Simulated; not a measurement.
# RbDyCsF6, PBE +U: a self-consistent calculation at fixed positions

Program: an electronic-structure code (development build), plane waves with its own PAW datasets. The cell is a crystal's, with a point defect. It was generated, and needn't be a real material.

## Input

Lengths are in Å, energies in eV and positions fractional. Keys for the starting density, mixing and convergence are left out.

```yaml
crystal:
  lattice:
    - [0.010295, 4.671223, 4.593637]
    - [4.518474, -0.104785, 4.708716]
    - [4.476035, 4.743863, -0.062345]
  atoms:
    - { symbol: Rb, position: [0.496384, 0.495273, 0.508305] }
    - { symbol: Dy, position: [0.996548, 0.014745, 0.992085], spin: 5.0 }
    - { symbol: Cs, position: [0.253087, 0.237372, 0.257161] }
    - { symbol: F, position: [0.774386, 0.24171, 0.218009] }
    - { symbol: F, position: [0.225611, 0.770381, 0.22541] }
    - { symbol: F, position: [0.252057, 0.799857, 0.748767] }
    - { symbol: F, position: [0.760507, 0.225059, 0.78945] }
    - { symbol: F, position: [0.235577, 0.209306, 0.768373] }
    - { symbol: F, position: [0.752583, 0.78598, 0.227816] }
kpoints:
  mp_grid: { grid: [4, 4, 4], shift: [0.5, 0.5, 0.0] }
magnetization:
  spin_polarized: true
scf:
  occupations: { method: gaussian, width: 0.0377 }
hamiltonian:
  pseudopotentials: { kind: paw }
  xc: pbe
  hubbard:
    sites: [{ species: Dy, l: f, u_eff: 5.15 }]
    projectors: all-electron-ortho-atomic
basis:
  ecutwfc: 420
```

## Result

- Free energy: -24402.9676 eV per cell, -2711.4408 eV per atom (its zero depends on the PAW datasets)
- Energy extrapolated to zero smearing: -24402.9676 eV per cell
- Valence electrons: 80
- k-points at the start of the run: 32
- Spin: collinear
- Total spin moment of the cell: about 6.0 μB

Electrons near each atom are the smooth valence density's integral over a sphere (radii in Å: Rb 1.40, Dy 1.40, Cs 1.40, F 0.96). The spheres may overlap, only waves up to 11 Å⁻¹ are summed, and the values aren't ionic charges. The spin moments are the program's own, from other spheres that don't overlap.

| Atom | Electrons | Spin moment, μB |
|---|---|---|
| Rb 1 | 7.56 | 0.01 |
| Dy 2 | 18.05 | 5.37 |
| Cs 3 | 6.69 | 0.00 |
| F 4 | 6.72 | 0.09 |
| F 5 | 6.67 | 0.08 |
| F 6 | 6.71 | 0.10 |
| F 7 | 6.70 | 0.06 |
| F 8 | 6.72 | 0.07 |
| F 9 | 6.67 | 0.08 |

Eigenvalues of the Hubbard occupation matrices (spin up; spin down):

- Dy 2 4f: 0.99 0.99 0.99 0.99 0.99 0.99 0.99; 0.03 0.03 0.03 0.15 0.17 0.24 1.00

Long-wave Fourier components of the smooth valence density, as its integral over the cell times exp(-iG·r), in electrons:

| h k l | d, Å | Re | Im |
|---|---|---|---|
| 0 1 0 | 5.457 | 17.5 | -7.98 |
| 0 0 1 | 5.389 | 14.9 | -4.91 |
| 1 1 1 | 5.301 | 16.6 | 5.52 |
| 1 0 0 | 5.285 | 12.5 | -5.76 |
| 1 0 1 | 4.757 | 29.9 | 2.23 |
| 1 1 0 | 4.680 | 29.4 | -3.72 |
| 0 1 1 | 4.492 | 29.4 | -0.72 |
| 0 1 -1 | 3.401 | 11.2 | -4.46 |
| 1 -1 0 | 3.277 | 10.2 | 0.53 |
| 2 1 1 | 3.275 | 10.2 | -3.82 |
| 1 2 1 | 3.259 | 11.8 | 0.99 |
| 1 1 2 | 3.255 | 10.9 | 1.33 |
| 1 0 -1 | 3.222 | 9.96 | 2.95 |
| 1 -1 1 | 2.887 | 7.73 | -0.07 |

This state isn't known to be the ground state. An open f shell has many self-consistent states, and a run often ends in a higher one.
